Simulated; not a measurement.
# Be2, r2SCAN: a self-consistent calculation at fixed positions

Program: an electronic-structure code (development build), plane waves with its own PAW datasets. The system is an isolated atom, molecule or cluster in a periodic box.

## Input

Lengths are in Å, energies in eV and positions fractional. Keys for the starting density, mixing and convergence are left out.

```yaml
crystal:
  lattice:
    - [10.03103, 0.0, 0.0]
    - [0.0, 10.03103, 0.0]
    - [0.0, 0.0, 10.03103]
  atoms:
    - { symbol: Be, position: [0.5, 0.5, 0.423288841], spin: 1.0 }
    - { symbol: Be, position: [0.5, 0.5, 0.576711159], spin: 0.0 }
kpoints:
  mp_grid: { grid: [1, 1, 1], shift: [0.0, 0.0, 0.0] }
magnetization:
  spin_polarized: true
scf:
  occupations: { method: methfessel_paxton, width: 0.1436 }
hamiltonian:
  pseudopotentials: { kind: paw }
  xc: r2scan
basis:
  ecutwfc: 500
total_charge: 1
```

## Result

- Free energy: -172.1638 eV per cell, -86.0819 eV per atom (its zero depends on the PAW datasets)
- Energy extrapolated to zero smearing: -172.1537 eV per cell
- Valence electrons: 3
- k-points at the start of the run: 1
- Spin: collinear
- Total spin moment of the cell: about -1.0 μB

Electrons near each atom are the smooth valence density's integral over a sphere (radii in Å: Be 1.31). The spheres may overlap, only waves up to 11 Å⁻¹ are summed, and the values aren't ionic charges. The spin moments are the program's own, from other spheres that don't overlap.

| Atom | Electrons | Spin moment, μB |
|---|---|---|
| Be 1 | 1.46 | -0.06 |
| Be 2 | 1.46 | -0.06 |

Long-wave Fourier components of the smooth valence density, as its integral over the cell times exp(-iG·r), in electrons:

| h k l | d, Å | Re | Im |
|---|---|---|---|
| 0 0 1 | 10.031 | -2.70 | 0.00 |
| 0 1 0 | 10.031 | -2.66 | 0.00 |
| 1 0 0 | 10.031 | -2.66 | 0.00 |
| 0 1 1 | 7.093 | 2.41 | 0.00 |
| 0 1 -1 | 7.093 | 2.41 | 0.00 |
| 1 0 1 | 7.093 | 2.41 | 0.00 |
| 1 0 -1 | 7.093 | 2.41 | 0.00 |
| 1 1 0 | 7.093 | 2.37 | 0.00 |
| 1 -1 0 | 7.093 | 2.37 | 0.00 |
| 1 1 1 | 5.791 | -2.15 | 0.00 |
| 1 1 -1 | 5.791 | -2.15 | 0.00 |
| 1 -1 1 | 5.791 | -2.15 | 0.00 |
| 1 -1 -1 | 5.791 | -2.15 | 0.00 |
| 0 0 2 | 5.016 | 2.00 | 0.00 |

This state isn't known to be the ground state.
